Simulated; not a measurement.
# NaCrS2, a composed functional: a self-consistent calculation at fixed positions

Program: an electronic-structure code (development build), plane waves with its own PAW datasets. The cell matches entry 9012108 of the Crystallography Open Database, at 1.043 times its volume per atom.

## Input

Lengths are in Å, energies in eV and positions fractional. Keys for the starting density, mixing and convergence are left out.

```yaml
crystal:
  lattice:
    - [1.803404, 1.04119817, 6.5470447]
    - [-1.803404, 1.04119817, 6.5470447]
    - [0.0, -2.08239635, 6.5470447]
  atoms:
    - { symbol: Na, position: [0.5, 0.5, 0.5] }
    - { symbol: Cr, position: [0.0, 0.0, 0.0], spin: 3.0 }
    - { symbol: S, position: [0.2667, 0.2667, 0.2667] }
    - { symbol: S, position: [0.7333, 0.7333, 0.7333] }
kpoints:
  mp_grid: { grid: [2, 2, 2], shift: [0, 0, 0] }
magnetization:
  spin_polarized: true
scf:
  occupations: { method: fermi_dirac }
hamiltonian:
  pseudopotentials: { kind: paw }
  xc:
    exchange: pbe
    correlation: pbe
    exx: { coeff: 0.149, omega: 0.309 }
basis:
  ecutwfc: 420
```

## Result

The hybrid ran on the mesh above. Its free energy and density were then corrected to a 6×6×6 mesh, by adding the change that a PBE run showed between the two meshes.

- Free energy: -6672.6011 eV per cell, -1668.1503 eV per atom (its zero depends on the PAW datasets)
- Valence electrons: 35
- k-points at the start of the run: 4
- Spin: collinear
- Total spin moment of the cell: about 3.0 μB

Electrons near each atom are the smooth valence density's integral over a sphere (radii in Å: Na 1.40, Cr 1.40, S 1.32). The spheres may overlap, only waves up to 11 Å⁻¹ are summed, and the values aren't ionic charges. The spin moments are the program's own, from other spheres that don't overlap.

| Atom | Electrons | Spin moment, μB |
|---|---|---|
| Na 1 | 8.29 | 0.00 |
| Cr 2 | 13.22 | 2.93 |
| S 3 | 5.42 | -0.13 |
| S 4 | 5.42 | -0.13 |

Long-wave Fourier components of the smooth valence density, as its integral over the cell times exp(-iG·r), in electrons:

| h k l | d, Å | Re | Im |
|---|---|---|---|
| 1 1 1 | 6.547 | 7.57 | 0.00 |
| 2 2 2 | 3.273 | 11.7 | 0.00 |
| 0 0 1 | 3.085 | 2.18 | 0.00 |
| 0 1 0 | 3.085 | 2.18 | 0.00 |
| 1 0 0 | 3.085 | 2.18 | 0.00 |
| 1 1 0 | 2.977 | 10.7 | 0.00 |
| 0 1 1 | 2.977 | 10.7 | 0.00 |
| 1 0 1 | 2.977 | 10.7 | 0.00 |
| 1 1 2 | 2.635 | 18.5 | 0.00 |
| 1 2 1 | 2.635 | 18.5 | 0.00 |
| 2 1 1 | 2.635 | 18.5 | 0.00 |
| 1 2 2 | 2.445 | 0.28 | 0.00 |
| 2 1 2 | 2.445 | 0.28 | 0.00 |
| 2 2 1 | 2.445 | 0.28 | 0.00 |

This state isn't known to be the ground state.
